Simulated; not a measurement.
# O2S2La2Cu2, PBE +U: a self-consistent calculation at fixed positions

Program: an electronic-structure code (development build), plane waves with its own PAW datasets. The cell matches entry 1532334 of the Crystallography Open Database, at 0.990 times its volume per atom.

## Input

Lengths are in Å, energies in eV and positions fractional. Keys for the starting density, mixing and convergence are left out.

```yaml
crystal:
  lattice:
    - [3.98246637, 0.0, 0.0]
    - [0.0, 3.98246637, 0.0]
    - [0.0, 0.0, 8.48805217]
  atoms:
    - { symbol: O, position: [0.25, 0.75, 0.0] }
    - { symbol: O, position: [0.75, 0.25, 0.0] }
    - { symbol: S, position: [0.25, 0.25, 0.661] }
    - { symbol: S, position: [0.75, 0.75, 0.339] }
    - { symbol: La, position: [0.25, 0.25, 0.1478] }
    - { symbol: La, position: [0.75, 0.75, 0.8522] }
    - { symbol: Cu, position: [0.25, 0.75, 0.5] }
    - { symbol: Cu, position: [0.75, 0.25, 0.5] }
kpoints:
  mp_grid: { grid: [5, 5, 2], shift: [0.5, 0.5, 0.5] }
magnetization:
  spin_polarized: false
scf:
  occupations: { method: fermi_dirac }
hamiltonian:
  pseudopotentials: { kind: paw }
  xc: pbe
  hubbard:
    projectors: all-electron-ortho-atomic
    sites: [{ species: Cu, l: d, u_eff: 4.06 }]
basis:
  ecutwfc: 420
```

## Result

- Free energy: -28700.2684 eV per cell, -3587.5336 eV per atom (its zero depends on the PAW datasets)
- Energy extrapolated to zero smearing: -28700.2684 eV per cell
- Valence electrons: 84
- k-points at the start of the run: 6
- Spin: not polarised

Electrons near each atom are the smooth valence density's integral over a sphere (radii in Å: O 0.95, S 1.32, La 1.40, Cu 1.40). The spheres may overlap, only waves up to 11 Å⁻¹ are summed, and the values aren't ionic charges.

| Atom | Electrons |
|---|---|
| O 1 | 5.73 |
| O 2 | 5.73 |
| S 3 | 5.44 |
| S 4 | 5.44 |
| La 5 | 8.33 |
| La 6 | 8.33 |
| Cu 7 | 18.63 |
| Cu 8 | 18.63 |

Eigenvalues of the Hubbard occupation matrices (for one spin):

- Cu 7 3d: 0.98 0.98 0.98 0.99 0.99
- Cu 8 3d: 0.98 0.98 0.98 0.99 0.99

Long-wave Fourier components of the smooth valence density, as its integral over the cell times exp(-iG·r), in electrons:

| h k l | d, Å | Re | Im |
|---|---|---|---|
| 0 0 1 | 8.488 | -19.3 | 0.00 |
| 0 0 2 | 4.244 | 36.5 | 0.00 |
| 0 1 1 | 3.605 | -2.59 | 0.00 |
| 0 1 -1 | 3.605 | 2.59 | 0.00 |
| 1 0 1 | 3.605 | -2.59 | 0.00 |
| 1 0 -1 | 3.605 | 2.59 | 0.00 |
| 0 1 2 | 2.904 | -11.8 | 0.00 |
| 0 1 -2 | 2.904 | 11.8 | 0.00 |
| 1 0 2 | 2.904 | -11.8 | 0.00 |
| 1 0 -2 | 2.904 | 11.8 | 0.00 |
| 0 0 3 | 2.829 | -21.8 | 0.00 |
| 1 1 0 | 2.816 | 25.2 | 0.00 |
| 1 -1 0 | 2.816 | -25.2 | 0.00 |
| 1 1 1 | 2.673 | -20.9 | 0.00 |

This state isn't known to be the ground state.
